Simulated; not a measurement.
# Cu4Te6Hf2, PBE: a self-consistent calculation at fixed positions

Program: an electronic-structure code (development build), plane waves with its own PAW datasets. The cell matches entry 1540222 of the Crystallography Open Database, at 1.029 times its volume per atom.

## Input

Lengths are in Å, energies in eV and positions fractional. Keys for the starting density, mixing and convergence are left out.

```yaml
crystal:
  lattice:
    - [0.0, 4.093325, 0.0]
    - [10.191915, -2.046662, 0.0]
    - [0.908135, 0.0, -7.229181]
  atoms:
    - { symbol: Cu, position: [0.95292, 0.90584, 0.15249] }
    - { symbol: Cu, position: [0.04708, 0.09416, 0.84751] }
    - { symbol: Te, position: [0.41779, 0.83558, 0.36739] }
    - { symbol: Te, position: [0.58221, 0.16442, 0.63261] }
    - { symbol: Te, position: [0.24833, 0.49666, 0.78522] }
    - { symbol: Te, position: [0.75167, 0.50334, 0.21478] }
    - { symbol: Cu, position: [0.28786, 0.57572, 0.42929] }
    - { symbol: Cu, position: [0.71214, 0.42428, 0.57071] }
    - { symbol: Te, position: [0.91672, 0.83344, 0.82037] }
    - { symbol: Te, position: [0.08328, 0.16656, 0.17963] }
    - { symbol: Hf, position: [0.35375, 0.7075, 0.05456] }
    - { symbol: Hf, position: [0.64625, 0.2925, 0.94544] }
kpoints:
  mp_grid: { grid: [5, 2, 3], shift: [0.5, 0.0, 0.0] }
magnetization:
  spin_polarized: false
scf:
  occupations: { method: fermi_dirac }
  lower_state_search: "off"
hamiltonian:
  pseudopotentials: { kind: paw }
  xc: pbe
basis:
  ecutwfc: 420
```

## Result

- Free energy: -99828.7838 eV per cell, -8319.0653 eV per atom (its zero depends on the PAW datasets)
- Energy extrapolated to zero smearing: -99828.7759 eV per cell
- Valence electrons: 224
- k-points at the start of the run: 16
- Spin: not polarised

Electrons near each atom are the smooth valence density's integral over a sphere (radii in Å: Cu 1.40, Te 1.40, Hf 1.40). The spheres may overlap, only waves up to 11 Å⁻¹ are summed, and the values aren't ionic charges.

| Atom | Electrons |
|---|---|
| Cu 1 | 18.58 |
| Cu 2 | 18.58 |
| Te 3 | 14.22 |
| Te 4 | 14.22 |
| Te 5 | 14.21 |
| Te 6 | 14.21 |
| Cu 7 | 18.54 |
| Cu 8 | 18.54 |
| Te 9 | 14.22 |
| Te 10 | 14.22 |
| Hf 11 | 23.87 |
| Hf 12 | 23.87 |

Long-wave Fourier components of the smooth valence density, as the integral over the cell of the density times exp(-iG·r), in electrons:

| h k l | d, Å | Re | Im |
|---|---|---|---|
| 0 1 0 | 10.112 | -14.8 | 0.00 |
| 0 0 1 | 7.229 | 32.4 | 0.00 |
| 0 1 1 | 6.262 | 58.9 | 0.00 |
| 0 1 -1 | 5.562 | -10.1 | 0.00 |
| 0 2 0 | 5.056 | -4.62 | 0.00 |
| 0 2 1 | 4.410 | -34.2 | 0.00 |
| 1 0 0 | 4.012 | -1.08 | 0.00 |
| 1 -1 0 | 4.012 | -1.08 | 0.00 |
| 0 2 -1 | 3.920 | -37.3 | 0.00 |
| 0 0 2 | 3.615 | 3.46 | 0.00 |
| 0 1 2 | 3.547 | -26.3 | 0.00 |
| 1 -1 -1 | 3.545 | 10.0 | 0.00 |
| 1 0 1 | 3.545 | 10.0 | 0.00 |
| 1 1 0 | 3.499 | 73.9 | 0.00 |

This state isn't known to be the ground state.
